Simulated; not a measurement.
# Yb4Cd4Au4, PBE: a self-consistent calculation at fixed positions

Program: an electronic-structure code (development build), plane waves with its own PAW datasets. The cell is strained, with displaced atoms. It was generated, and needn't be a real material.

## Input

Lengths are in Å, energies in eV and positions fractional. Keys for the starting density, mixing and convergence are left out.

```yaml
crystal:
  lattice:
    - [7.398418, 0.047611, -0.008341]
    - [0.028173, 4.403925, 0.01403]
    - [-0.009984, 0.028381, 8.90401]
  atoms:
    - { symbol: Yb, position: [0.062773, 0.242115, 0.698512] }
    - { symbol: Yb, position: [0.479019, 0.685676, 0.135379] }
    - { symbol: Yb, position: [0.558532, 0.284561, 0.789405] }
    - { symbol: Yb, position: [0.950816, 0.850677, 0.318372] }
    - { symbol: Cd, position: [0.118593, 0.323086, 0.080988] }
    - { symbol: Cd, position: [0.366914, 0.668485, 0.551245] }
    - { symbol: Cd, position: [0.66186, 0.222811, 0.438904] }
    - { symbol: Cd, position: [0.838728, 0.740259, 0.957277] }
    - { symbol: Au, position: [0.233924, 0.218104, 0.360441] }
    - { symbol: Au, position: [0.26743, 0.751793, 0.911516] }
    - { symbol: Au, position: [0.730324, 0.184755, 0.117677] }
    - { symbol: Au, position: [0.742666, 0.699582, 0.605938] }
kpoints:
  mp_grid: { grid: [3, 4, 2], shift: [0.5, 0.5, 0.5] }
magnetization:
  spin_polarized: false
scf:
  occupations: { method: fermi_dirac }
  lower_state_search: "off"
hamiltonian:
  pseudopotentials: { kind: paw }
  xc: pbe
basis:
  ecutwfc: 420
```

## Result

- Free energy: -140800.2694 eV per cell, -11733.3558 eV per atom (its zero depends on the PAW datasets)
- Energy extrapolated to zero smearing: -140800.0325 eV per cell
- Valence electrons: 252
- k-points at the start of the run: 12
- Spin: not polarised

Electrons near each atom are the smooth valence density's integral over a sphere (radii in Å: Yb 1.40, Cd 1.40, Au 1.40). The spheres may overlap, only waves up to 11 Å⁻¹ are summed, and the values aren't ionic charges.

| Atom | Electrons |
|---|---|
| Yb 1 | 21.93 |
| Yb 2 | 22.15 |
| Yb 3 | 22.02 |
| Yb 4 | 22.11 |
| Cd 5 | 18.87 |
| Cd 6 | 18.77 |
| Cd 7 | 18.85 |
| Cd 8 | 18.86 |
| Au 9 | 17.89 |
| Au 10 | 17.93 |
| Au 11 | 18.01 |
| Au 12 | 17.93 |

Long-wave Fourier components of the smooth valence density, as its integral over the cell times exp(-iG·r), in electrons:

| h k l | d, Å | Re | Im |
|---|---|---|---|
| 0 0 1 | 8.904 | 6.05 | -4.83 |
| 1 0 0 | 7.398 | -2.95 | 8.51 |
| 1 0 -1 | 5.697 | 2.53 | 6.78 |
| 1 0 1 | 5.684 | 4.38 | -10.5 |
| 0 0 2 | 4.452 | 8.29 | -12.5 |
| 0 1 0 | 4.404 | -8.39 | -4.25 |
| 0 1 1 | 3.957 | -1.20 | -5.18 |
| 0 1 -1 | 3.937 | -12.7 | 28.1 |
| 1 0 -2 | 3.818 | -17.8 | -7.18 |
| 1 0 2 | 3.811 | -2.20 | 13.9 |
| 1 1 0 | 3.805 | 17.4 | 4.59 |
| 1 -1 0 | 3.763 | 22.8 | 20.1 |
| 2 0 0 | 3.699 | -8.62 | -14.3 |
| 1 1 1 | 3.505 | 7.66 | -5.33 |

This state isn't known to be the ground state.
